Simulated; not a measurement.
# Mn2In4S8, PBE: a self-consistent calculation at fixed positions

Program: an electronic-structure code (development build), plane waves with its own PAW datasets. The cell is strained, with displaced atoms. It was generated, and needn't be a real material.

## Input

Lengths are in Å, energies in eV and positions fractional. Keys for the starting density, mixing and convergence are left out.

```yaml
crystal:
  lattice:
    - [-0.054053, 5.376401, 5.284844]
    - [5.151387, -0.069716, 5.300508]
    - [5.120144, 5.360821, -0.038473]
  atoms:
    - { symbol: Mn, position: [0.990743, 0.03134, 0.975347] }
    - { symbol: Mn, position: [0.239469, 0.252715, 0.246732] }
    - { symbol: In, position: [0.621739, 0.634298, 0.606384] }
    - { symbol: In, position: [0.127324, 0.624998, 0.602649] }
    - { symbol: In, position: [0.621211, 0.622524, 0.128015] }
    - { symbol: In, position: [0.606887, 0.175912, 0.610347] }
    - { symbol: S, position: [0.378144, 0.374527, 0.390434] }
    - { symbol: S, position: [0.396342, 0.887383, 0.846486] }
    - { symbol: S, position: [0.3695, 0.380124, 0.848715] }
    - { symbol: S, position: [0.850971, 0.408263, 0.876092] }
    - { symbol: S, position: [0.866434, 0.398057, 0.376044] }
    - { symbol: S, position: [0.887211, 0.859014, 0.862573] }
    - { symbol: S, position: [0.372713, 0.859548, 0.405162] }
    - { symbol: S, position: [0.861272, 0.869858, 0.404112] }
kpoints:
  mp_grid: { grid: [3, 3, 3], shift: [0.5, 0.5, 0.0] }
magnetization:
  spin_polarized: false
scf:
  occupations: { method: fermi_dirac }
  lower_state_search: "off"
hamiltonian:
  pseudopotentials: { kind: paw }
  xc: pbe
basis:
  ecutwfc: 420
```

## Result

- Free energy: -37406.9801 eV per cell, -2671.9272 eV per atom (its zero depends on the PAW datasets)
- Energy extrapolated to zero smearing: -37406.6690 eV per cell
- Valence electrons: 130
- k-points at the start of the run: 14
- Spin: not polarised

Electrons near each atom are the smooth valence density's integral over a sphere (radii in Å: Mn 1.40, In 1.40, S 1.32). The spheres may overlap, only waves up to 11 Å⁻¹ are summed, and the values aren't ionic charges.

| Atom | Electrons |
|---|---|
| Mn 1 | 14.18 |
| Mn 2 | 14.27 |
| In 3 | 11.63 |
| In 4 | 11.61 |
| In 5 | 11.50 |
| In 6 | 11.65 |
| S 7 | 5.48 |
| S 8 | 5.31 |
| S 9 | 5.47 |
| S 10 | 5.44 |
| S 11 | 5.47 |
| S 12 | 5.32 |
| S 13 | 5.40 |
| S 14 | 5.34 |

Long-wave Fourier components of the smooth valence density, as its integral over the cell times exp(-iG·r), in electrons:

| h k l | d, Å | Re | Im |
|---|---|---|---|
| 0 1 0 | 6.152 | -6.88 | -0.24 |
| 1 0 0 | 6.130 | -3.69 | 2.61 |
| 0 0 1 | 6.104 | -7.76 | 4.35 |
| 1 1 1 | 6.046 | -4.55 | -2.78 |
| 1 0 1 | 5.403 | 3.58 | 1.82 |
| 1 1 0 | 5.312 | 0.46 | -2.52 |
| 0 1 1 | 5.162 | 2.80 | -0.65 |
| 0 1 -1 | 3.807 | 23.3 | -5.33 |
| 2 1 1 | 3.769 | 23.1 | 3.00 |
| 1 -1 0 | 3.763 | 23.8 | -0.68 |
| 1 0 -1 | 3.710 | 23.2 | 1.15 |
| 1 1 2 | 3.703 | 22.9 | 2.19 |
| 1 2 1 | 3.694 | 23.6 | 3.17 |
| 1 -1 1 | 3.262 | 24.4 | -15.1 |

This state isn't known to be the ground state.
